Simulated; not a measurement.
# Sr2CrTaO6, r2SCAN: a self-consistent calculation at fixed positions

Program: an electronic-structure code (development build), plane waves with its own PAW datasets. The cell is a known structure type with other elements put in, at an estimated volume. It was generated, and needn't be a real material.

## Input

Lengths are in Å, energies in eV and positions fractional. Keys for the starting density, mixing and convergence are left out.

```yaml
crystal:
  lattice:
    - [0.0, 5.505964, 0.0]
    - [5.505964, 0.0, 0.0]
    - [2.752982, 2.752982, -3.898288]
  atoms:
    - { symbol: Sr, position: [0.75, 0.25, 0.5] }
    - { symbol: Sr, position: [0.25, 0.75, 0.5] }
    - { symbol: Cr, position: [0.0, 0.0, 0.0], spin: 3.0 }
    - { symbol: Ta, position: [0.5, 0.5, 0.0] }
    - { symbol: O, position: [0.2499, 0.2499, 0.5002] }
    - { symbol: O, position: [0.7501, 0.7501, 0.4998] }
    - { symbol: O, position: [0.2327, 0.2671, 0.0] }
    - { symbol: O, position: [0.2671, 0.7673, 0.0] }
    - { symbol: O, position: [0.7673, 0.7329, 0.0] }
    - { symbol: O, position: [0.7329, 0.2327, 0.0] }
kpoints:
  mp_grid: { grid: [4, 4, 5], shift: [0.0, 0.0, 0.0] }
magnetization:
  spin_polarized: true
  magnetic_field: 2.28
scf:
  occupations: { method: tetrahedron }
hamiltonian:
  pseudopotentials: { kind: paw }
  xc: r2scan
basis:
  ecutwfc: 500
```

## Result

- Free energy: -23864.6207 eV per cell, -2386.4621 eV per atom (its zero depends on the PAW datasets)
- Valence electrons: 83
- k-points at the start of the run: 42
- Spin: collinear
- Total spin moment of the cell: about 3.0 μB

Electrons near each atom are the smooth valence density's integral over a sphere (radii in Å: Sr 1.40, Cr 1.40, Ta 1.40, O 0.95). The spheres may overlap, only waves up to 11 Å⁻¹ are summed, and the values aren't ionic charges. The spin moments are the program's own, from other spheres that don't overlap.

| Atom | Electrons | Spin moment, μB |
|---|---|---|
| Sr 1 | 8.06 | 0.00 |
| Sr 2 | 8.06 | 0.00 |
| Cr 3 | 14.35 | 2.32 |
| Ta 4 | 12.25 | 0.02 |
| O 5 | 5.83 | 0.02 |
| O 6 | 5.83 | 0.02 |
| O 7 | 5.83 | 0.02 |
| O 8 | 5.83 | 0.02 |
| O 9 | 5.83 | 0.02 |
| O 10 | 5.83 | 0.02 |

Long-wave Fourier components of the smooth valence density, as the integral over the cell of the density times exp(-iG·r), in electrons:

| h k l | d, Å | Re | Im |
|---|---|---|---|
| 0 1 0 | 4.497 | 2.24 | 0.00 |
| 0 1 1 | 4.497 | 2.24 | 0.00 |
| 1 0 0 | 4.497 | 2.24 | 0.00 |
| 1 0 1 | 4.497 | 2.24 | 0.00 |
| 0 0 1 | 3.898 | 17.2 | 0.00 |
| 1 1 1 | 3.893 | 16.9 | 0.00 |
| 1 -1 0 | 3.893 | 16.9 | 0.00 |
| 1 1 0 | 2.755 | 14.1 | 0.00 |
| 1 1 2 | 2.755 | 14.1 | 0.00 |
| 1 -1 1 | 2.755 | 14.1 | 0.00 |
| 1 -1 -1 | 2.755 | 14.1 | 0.00 |
| 0 2 1 | 2.753 | 14.7 | 0.00 |
| 2 0 1 | 2.753 | 14.7 | 0.00 |
| 0 1 2 | 2.350 | 3.10 | 0.00 |

This state isn't known to be the ground state.
